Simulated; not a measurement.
# S8P8, PBE: a self-consistent calculation at fixed positions

Program: an electronic-structure code (development build), plane waves with its own PAW datasets. The cell is a crystal's, with a point defect. It was generated, and needn't be a real material.

## Input

Lengths are in Å, energies in eV and positions fractional. Keys for the starting density, mixing and convergence are left out.

```yaml
crystal:
  lattice:
    - [5.076618, 4.721655, 0.055569]
    - [4.98163, -4.619065, -0.016195]
    - [1.940319, -0.047546, -8.56491]
  atoms:
    - { symbol: S, position: [0.50866, 0.459737, 0.263774] }
    - { symbol: S, position: [0.45676, 0.570171, 0.753455] }
    - { symbol: P, position: [0.523015, 0.733696, 0.126685] }
    - { symbol: P, position: [0.261196, 0.431717, 0.375488] }
    - { symbol: P, position: [0.428782, 0.248315, 0.871282] }
    - { symbol: P, position: [0.788752, 0.519119, 0.641325] }
    - { symbol: P, position: [0.060058, 0.956842, 0.260452] }
    - { symbol: S, position: [0.935121, 0.059619, 0.741696] }
    - { symbol: S, position: [0.479422, 0.918333, 0.349531] }
    - { symbol: S, position: [0.112914, 0.501441, 0.14392] }
    - { symbol: S, position: [0.513222, 0.093476, 0.657322] }
    - { symbol: S, position: [0.925613, 0.463593, 0.83754] }
    - { symbol: P, position: [0.163143, 0.805946, 0.43434] }
    - { symbol: P, position: [0.237644, 0.78151, 0.040671] }
    - { symbol: P, position: [0.777524, 0.1819, 0.554156] }
    - { symbol: S, position: [0.807267, 0.198209, 0.944972] }
kpoints:
  mp_grid: { grid: [3, 3, 2], shift: [0.5, 0.5, 0.0] }
magnetization:
  spin_polarized: false
scf:
  occupations: { method: fermi_dirac }
  lower_state_search: "off"
hamiltonian:
  pseudopotentials: { kind: paw }
  xc: pbe
basis:
  ecutwfc: 420
```

## Result

- Free energy: -13257.7528 eV per cell, -828.6096 eV per atom (its zero depends on the PAW datasets)
- Energy extrapolated to zero smearing: -13257.6524 eV per cell
- Valence electrons: 88
- k-points at the start of the run: 10
- Spin: not polarised

Electrons near each atom are the smooth valence density's integral over a sphere (radii in Å: S 1.32, P 1.39). The spheres may overlap, only waves up to 11 Å⁻¹ are summed, and the values aren't ionic charges.

| Atom | Electrons |
|---|---|
| S 1 | 5.86 |
| S 2 | 5.16 |
| P 3 | 4.70 |
| P 4 | 4.84 |
| P 5 | 4.20 |
| P 6 | 4.50 |
| P 7 | 4.69 |
| S 8 | 5.36 |
| S 9 | 5.12 |
| S 10 | 5.30 |
| S 11 | 5.46 |
| S 12 | 5.53 |
| P 13 | 4.77 |
| P 14 | 4.58 |
| P 15 | 4.78 |
| S 16 | 5.34 |

Long-wave Fourier components of the smooth valence density, as its integral over the cell times exp(-iG·r), in electrons:

| h k l | d, Å | Re | Im |
|---|---|---|---|
| 0 0 1 | 8.572 | 0.41 | 2.10 |
| 1 0 0 | 6.846 | -5.24 | -2.02 |
| 0 1 0 | 6.689 | -4.66 | -2.95 |
| 1 0 1 | 5.757 | -11.7 | 1.58 |
| 0 1 1 | 5.734 | 7.18 | 0.81 |
| 1 0 -1 | 5.017 | 18.1 | -3.33 |
| 1 1 0 | 4.908 | 12.7 | 0.69 |
| 0 1 -1 | 4.908 | -17.8 | -1.11 |
| 1 1 1 | 4.725 | 2.41 | -1.94 |
| 1 -1 0 | 4.669 | -9.50 | 4.63 |
| 0 0 2 | 4.286 | -11.4 | 2.02 |
| 1 -1 -1 | 4.127 | -3.86 | 5.86 |
| 1 -1 1 | 4.074 | 1.16 | 1.31 |
| 1 1 -1 | 3.909 | -0.21 | -2.01 |

This state isn't known to be the ground state.
